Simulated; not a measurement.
# YCa, PBE: a self-consistent calculation at fixed positions

Program: an electronic-structure code (development build), plane waves with its own PAW datasets. The cell is a known structure type with other elements put in, at an estimated volume. It was generated, and needn't be a real material.

## Input

Lengths are in Å, energies in eV and positions fractional. Keys for the starting density, mixing and convergence are left out.

```yaml
crystal:
  lattice:
    - [3.902008, 0.0, 0.0]
    - [0.0, 3.902008, 0.0]
    - [0.0, 0.0, 3.902008]
  atoms:
    - { symbol: "Y", position: [0.0, 0.0, 0.0] }
    - { symbol: Ca, position: [0.5, 0.5, 0.5] }
kpoints:
  mp_grid: { grid: [5, 5, 5], shift: [0.5, 0.5, 0.5] }
magnetization:
  spin_polarized: false
scf:
  occupations: { method: fermi_dirac }
  lower_state_search: "off"
hamiltonian:
  pseudopotentials: { kind: paw }
  xc: pbe
basis:
  ecutwfc: 420
```

## Result

- Free energy: -5664.9889 eV per cell, -2832.4945 eV per atom (its zero depends on the PAW datasets)
- Energy extrapolated to zero smearing: -5664.9405 eV per cell
- Valence electrons: 21
- k-points at the start of the run: 10
- Spin: not polarised

Electrons near each atom are the smooth valence density's integral over a sphere (radii in Å: Y 1.40, Ca 1.40). The spheres may overlap, only waves up to 11 Å⁻¹ are summed, and the values aren't ionic charges.

| Atom | Electrons |
|---|---|
| Y 1 | 8.90 |
| Ca 2 | 8.57 |

Long-wave Fourier components of the smooth valence density, as its integral over the cell times exp(-iG·r), in electrons:

| h k l | d, Å | Re | Im |
|---|---|---|---|
| 0 0 1 | 3.902 | -0.03 | 0.00 |
| 0 1 0 | 3.902 | -0.03 | 0.00 |
| 1 0 0 | 3.902 | -0.03 | 0.00 |
| 0 1 1 | 2.759 | 9.88 | 0.00 |
| 0 1 -1 | 2.759 | 9.88 | 0.00 |
| 1 0 1 | 2.759 | 9.88 | 0.00 |
| 1 0 -1 | 2.759 | 9.88 | 0.00 |
| 1 1 0 | 2.759 | 9.88 | 0.00 |
| 1 -1 0 | 2.759 | 9.88 | 0.00 |
| 1 1 1 | 2.253 | -0.67 | 0.00 |
| 1 1 -1 | 2.253 | -0.67 | 0.00 |
| 1 -1 1 | 2.253 | -0.67 | 0.00 |
| 1 -1 -1 | 2.253 | -0.67 | 0.00 |
| 0 0 2 | 1.951 | 6.36 | 0.00 |

This state isn't known to be the ground state.
